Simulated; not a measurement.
# La2Ag2Ga2H2Sr, r2SCAN: a self-consistent calculation at fixed positions

Program: an electronic-structure code (development build), plane waves with its own PAW datasets. The cell is a stack of two films. It was generated, and needn't be a real material.

## Input

Lengths are in Å, energies in eV and positions fractional. Keys for the starting density, mixing and convergence are left out.

```yaml
crystal:
  lattice:
    - [5.084046, 0.011779, 0.034673]
    - [-0.009578, -4.17893, -0.015035]
    - [0.067058, 0.035758, 9.929798]
  atoms:
    - { symbol: La, position: [0.815301, 0.673159, 0.129747] }
    - { symbol: La, position: [0.302865, 0.662443, 0.409625] }
    - { symbol: Ag, position: [0.309998, 0.149355, 0.121585] }
    - { symbol: Ag, position: [0.82606, 0.144967, 0.423668] }
    - { symbol: Ga, position: [0.242849, 0.517583, 0.919065] }
    - { symbol: Ga, position: [0.291603, 0.52097, 0.658238] }
    - { symbol: H, position: [0.87353, 0.541885, 0.91356] }
    - { symbol: H, position: [0.697777, 0.531506, 0.667396] }
    - { symbol: Sr, position: [0.782881, 0.031778, 0.763032] }
kpoints:
  mp_grid: { grid: [4, 4, 2], shift: [0.5, 0.0, 0.0] }
magnetization:
  spin_polarized: false
scf:
  occupations: { method: fermi_dirac }
  lower_state_search: "off"
hamiltonian:
  pseudopotentials: { kind: paw }
  xc: r2scan
basis:
  ecutwfc: 500
```

## Result

- Free energy: -38905.5550 eV per cell, -4322.8394 eV per atom (its zero depends on the PAW datasets)
- Energy extrapolated to zero smearing: -38905.4686 eV per cell
- Valence electrons: 98
- k-points at the start of the run: 16
- Spin: not polarised

Electrons near each atom are the smooth valence density's integral over a sphere (radii in Å: La 1.40, Ag 1.40, Ga 1.40, H 0.66, Sr 1.40). The spheres may overlap, only waves up to 11 Å⁻¹ are summed, and the values aren't ionic charges.

| Atom | Electrons |
|---|---|
| La 1 | 8.18 |
| La 2 | 8.27 |
| Ag 3 | 18.11 |
| Ag 4 | 18.05 |
| Ga 5 | 12.01 |
| Ga 6 | 12.12 |
| H 7 | 0.67 |
| H 8 | 0.62 |
| Sr 9 | 7.99 |

Long-wave Fourier components of the smooth valence density, as its integral over the cell times exp(-iG·r), in electrons:

| h k l | d, Å | Re | Im |
|---|---|---|---|
| 0 0 1 | 9.929 | 0.61 | -6.51 |
| 1 0 0 | 5.084 | 1.44 | -14.7 |
| 0 0 2 | 4.965 | 6.95 | -3.24 |
| 1 0 1 | 4.550 | -0.28 | -17.3 |
| 1 0 -1 | 4.500 | -8.15 | -15.8 |
| 0 1 0 | 4.179 | -4.19 | -12.0 |
| 0 1 -1 | 3.861 | 3.97 | 17.0 |
| 0 1 1 | 3.842 | -12.4 | -14.2 |
| 1 0 2 | 3.576 | -12.2 | 8.03 |
| 1 0 -2 | 3.528 | 18.8 | -13.1 |
| 0 0 3 | 3.310 | -4.25 | -24.1 |
| 1 -1 0 | 3.235 | 1.23 | 23.2 |
| 1 1 0 | 3.221 | 5.79 | 21.2 |
| 0 1 -2 | 3.208 | -0.69 | -4.22 |

This state isn't known to be the ground state.
